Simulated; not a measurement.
# Sr2Te2, PBE: a self-consistent calculation at fixed positions

Program: an electronic-structure code (development build), plane waves with its own PAW datasets. The cell is disordered. It was generated, and needn't be a real material.

## Input

Lengths are in Å, energies in eV and positions fractional. Keys for the starting density, mixing and convergence are left out.

```yaml
crystal:
  lattice:
    - [5.466918, 0.462572, -0.207372]
    - [-0.372848, 5.541297, 0.463988]
    - [0.34466, 0.868731, 4.905546]
  atoms:
    - { symbol: Sr, position: [0.229566, 0.775563, 0.125576] }
    - { symbol: Sr, position: [0.762477, 0.559827, 0.727372] }
    - { symbol: Te, position: [0.823245, 0.144048, 0.343518] }
    - { symbol: Te, position: [0.282543, 0.253299, 0.593111] }
kpoints:
  mp_grid: { grid: [4, 4, 4], shift: [0.0, 0.0, 0.0] }
magnetization:
  spin_polarized: false
scf:
  occupations: { method: fermi_dirac }
  lower_state_search: "off"
hamiltonian:
  pseudopotentials: { kind: paw }
  xc: pbe
basis:
  ecutwfc: 420
```

## Result

- Free energy: -21051.3256 eV per cell, -5262.8314 eV per atom (its zero depends on the PAW datasets)
- Energy extrapolated to zero smearing: -21051.2924 eV per cell
- Valence electrons: 52
- k-points at the start of the run: 36
- Spin: not polarised

Electrons near each atom are the smooth valence density's integral over a sphere (radii in Å: Sr 1.40, Te 1.40). The spheres may overlap, only waves up to 11 Å⁻¹ are summed, and the values aren't ionic charges.

| Atom | Electrons |
|---|---|
| Sr 1 | 8.01 |
| Sr 2 | 8.04 |
| Te 3 | 14.13 |
| Te 4 | 14.15 |

Long-wave Fourier components of the smooth valence density, as its integral over the cell times exp(-iG·r), in electrons:

| h k l | d, Å | Re | Im |
|---|---|---|---|
| 1 0 0 | 5.484 | 4.77 | -1.08 |
| 0 1 0 | 5.396 | 2.30 | -14.0 |
| 0 0 1 | 4.830 | -13.9 | -1.62 |
| 0 1 1 | 4.151 | -1.28 | 6.19 |
| 1 1 0 | 3.851 | 3.35 | -0.55 |
| 1 -1 0 | 3.842 | 2.41 | 0.92 |
| 1 0 1 | 3.707 | 4.27 | -6.66 |
| 1 0 -1 | 3.548 | -4.96 | 4.08 |
| 1 1 1 | 3.375 | 11.8 | -22.6 |
| 1 -1 -1 | 3.248 | -21.8 | -17.7 |
| 0 1 -1 | 3.221 | -2.64 | 26.2 |
| 1 -1 1 | 2.812 | 2.49 | 8.64 |
| 1 1 -1 | 2.744 | 1.45 | 14.2 |
| 2 0 0 | 2.742 | -21.3 | 9.94 |

This state isn't known to be the ground state.
